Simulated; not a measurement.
# Sm2Co10, PBE: a self-consistent calculation at fixed positions

Program: an electronic-structure code (development build), plane waves with its own PAW datasets. The cell matches entry 1524132 of the Crystallography Open Database, at 1.028 times its volume per atom.

## Input

Lengths are in Å, energies in eV and positions fractional. Keys for the starting density, mixing and convergence are left out.

```yaml
crystal:
  lattice:
    - [10.09484444, 0.0, 0.0]
    - [-2.52371111, 4.37119681, 0.0]
    - [0.0, 0.0, 3.99999634]
  atoms:
    - { symbol: Sm, position: [0.0, 0.0, 0.0], spin: 5.0 }
    - { symbol: Sm, position: [0.5, 0.0, 0.0], spin: -5.0 }
    - { symbol: Co, position: [0.16665, 0.6667, 0.0], spin: 3.0 }
    - { symbol: Co, position: [0.66665, 0.6667, 0.0], spin: -3.0 }
    - { symbol: Co, position: [0.3333, 0.3333, 0.0], spin: 3.0 }
    - { symbol: Co, position: [0.8333, 0.3333, 0.0], spin: -3.0 }
    - { symbol: Co, position: [0.25, 0.0, 0.5], spin: 3.0 }
    - { symbol: Co, position: [0.75, 0.0, 0.5], spin: -3.0 }
    - { symbol: Co, position: [0.25, 0.5, 0.5], spin: 3.0 }
    - { symbol: Co, position: [0.75, 0.5, 0.5], spin: -3.0 }
    - { symbol: Co, position: [0.0, 0.5, 0.5], spin: 3.0 }
    - { symbol: Co, position: [0.5, 0.5, 0.5], spin: -3.0 }
kpoints:
  mp_grid: { grid: [2, 4, 5], shift: [0.5, 0.0, 0.0] }
magnetization:
  spin_polarized: true
scf:
  occupations: { method: fermi_dirac }
hamiltonian:
  pseudopotentials: { kind: paw }
  xc: pbe
basis:
  ecutwfc: 420
```

## Result

- Free energy: -67751.0873 eV per cell, -5645.9239 eV per atom (its zero depends on the PAW datasets)
- Energy extrapolated to zero smearing: -67750.6238 eV per cell
- Valence electrons: 202
- k-points at the start of the run: 12
- Spin: collinear

Electrons near each atom are the smooth valence density's integral over a sphere (radii in Å: Sm 1.40, Co 1.39). The spheres may overlap, only waves up to 11 Å⁻¹ are summed, and the values aren't ionic charges. The spin moments are the program's own, from other spheres that don't overlap.

| Atom | Electrons | Spin moment, μB |
|---|---|---|
| Sm 1 | 13.85 | 5.54 |
| Sm 2 | 13.85 | 5.54 |
| Co 3 | 16.80 | -1.69 |
| Co 4 | 16.80 | -1.69 |
| Co 5 | 16.80 | -1.69 |
| Co 6 | 16.80 | -1.69 |
| Co 7 | 16.81 | -1.65 |
| Co 8 | 16.81 | -1.65 |
| Co 9 | 16.81 | -1.65 |
| Co 10 | 16.81 | -1.65 |
| Co 11 | 16.81 | -1.64 |
| Co 12 | 16.81 | -1.64 |

Long-wave Fourier components of the smooth valence density, as its integral over the cell times exp(-iG·r), in electrons:

| h k l | d, Å | Re | Im |
|---|---|---|---|
| 0 1 0 | 4.371 | -35.1 | 0.00 |
| 2 0 0 | 4.371 | -35.2 | -0.01 |
| 2 -1 0 | 4.371 | -35.2 | -0.01 |
| 0 0 1 | 4.000 | -6.34 | 0.00 |
| 0 1 1 | 2.951 | 17.2 | 0.00 |
| 0 1 -1 | 2.951 | 17.2 | 0.00 |
| 2 0 1 | 2.951 | 17.2 | -0.01 |
| 2 0 -1 | 2.951 | 17.2 | -0.01 |
| 2 -1 1 | 2.951 | 17.2 | -0.01 |
| 2 -1 -1 | 2.951 | 17.2 | -0.01 |
| 2 1 0 | 2.524 | 37.1 | 0.01 |
| 2 -2 0 | 2.524 | 37.1 | 0.01 |
| 4 -1 0 | 2.524 | 37.1 | 0.03 |
| 0 2 0 | 2.186 | 52.7 | 0.00 |

This state isn't known to be the ground state. An open f shell has many self-consistent states, and a run often ends in a higher one.
